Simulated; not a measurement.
# K2ScTe6Rb, a composed functional: a self-consistent calculation at fixed positions

Program: an electronic-structure code (development build), plane waves with its own PAW datasets. The cell is a known structure type with other elements put in, at an estimated volume. It was generated, and needn't be a real material.

## Input

Lengths are in Å, energies in eV and positions fractional. Keys for the starting density, mixing and convergence are left out.

```yaml
crystal:
  lattice:
    - [0.0, 5.269623, 5.269623]
    - [5.269623, 0.0, 5.269623]
    - [5.269623, 5.269623, 0.0]
  atoms:
    - { symbol: K, position: [0.25, 0.25, 0.25] }
    - { symbol: K, position: [0.75, 0.75, 0.75] }
    - { symbol: Sc, position: [0.0, 0.0, 0.0] }
    - { symbol: Te, position: [0.7658, 0.2342, 0.2342] }
    - { symbol: Te, position: [0.2342, 0.7658, 0.2342] }
    - { symbol: Te, position: [0.2342, 0.7658, 0.7658] }
    - { symbol: Te, position: [0.7658, 0.2342, 0.7658] }
    - { symbol: Te, position: [0.2342, 0.2342, 0.7658] }
    - { symbol: Te, position: [0.7658, 0.7658, 0.2342] }
    - { symbol: Rb, position: [0.5, 0.5, 0.5] }
kpoints:
  mp_grid: { grid: [2, 2, 2], shift: [0, 0, 0] }
magnetization:
  spin_polarized: false
scf:
  occupations: { method: fermi_dirac }
hamiltonian:
  pseudopotentials: { kind: paw }
  xc:
    exchange: pbe
    correlation: pbe
    exx: { coeff: 0.432, omega: 0.239 }
basis:
  ecutwfc: 420
```

## Result

The hybrid ran on the mesh above. Its free energy and density were then corrected to a 3×3×3 mesh, by adding the change that a PBE run showed between the two meshes.

- Free energy: -50409.5653 eV per cell, -5040.9565 eV per atom (its zero depends on the PAW datasets)
- Valence electrons: 134
- k-points at the start of the run: 3
- Spin: not polarised

Electrons near each atom are the smooth valence density's integral over a sphere (radii in Å: K 1.40, Sc 1.40, Te 1.40, Rb 1.40). The spheres may overlap, only waves up to 11 Å⁻¹ are summed, and the values aren't ionic charges.

| Atom | Electrons |
|---|---|
| K 1 | 7.83 |
| K 2 | 7.83 |
| Sc 3 | 10.71 |
| Te 4 | 14.19 |
| Te 5 | 14.19 |
| Te 6 | 14.19 |
| Te 7 | 14.19 |
| Te 8 | 14.19 |
| Te 9 | 14.19 |
| Rb 10 | 7.94 |

Long-wave Fourier components of the smooth valence density, as its integral over the cell times exp(-iG·r), in electrons:

| h k l | d, Å | Re | Im |
|---|---|---|---|
| 0 0 1 | 6.085 | 10.3 | 0.00 |
| 0 1 0 | 6.085 | 10.3 | 0.00 |
| 1 0 0 | 6.085 | 10.3 | 0.00 |
| 1 1 1 | 6.085 | 10.3 | 0.00 |
| 0 1 1 | 5.270 | 28.4 | 0.00 |
| 1 0 1 | 5.270 | 28.4 | 0.00 |
| 1 1 0 | 5.270 | 28.4 | 0.00 |
| 1 2 1 | 3.726 | 3.36 | 0.00 |
| 2 1 1 | 3.726 | 3.36 | 0.00 |
| 0 1 -1 | 3.726 | 3.36 | 0.00 |
| 1 0 -1 | 3.726 | 3.36 | 0.00 |
| 1 1 2 | 3.726 | 3.36 | 0.00 |
| 1 -1 0 | 3.726 | 3.36 | 0.00 |
| 0 1 2 | 3.178 | 0.42 | 0.00 |

This state isn't known to be the ground state.
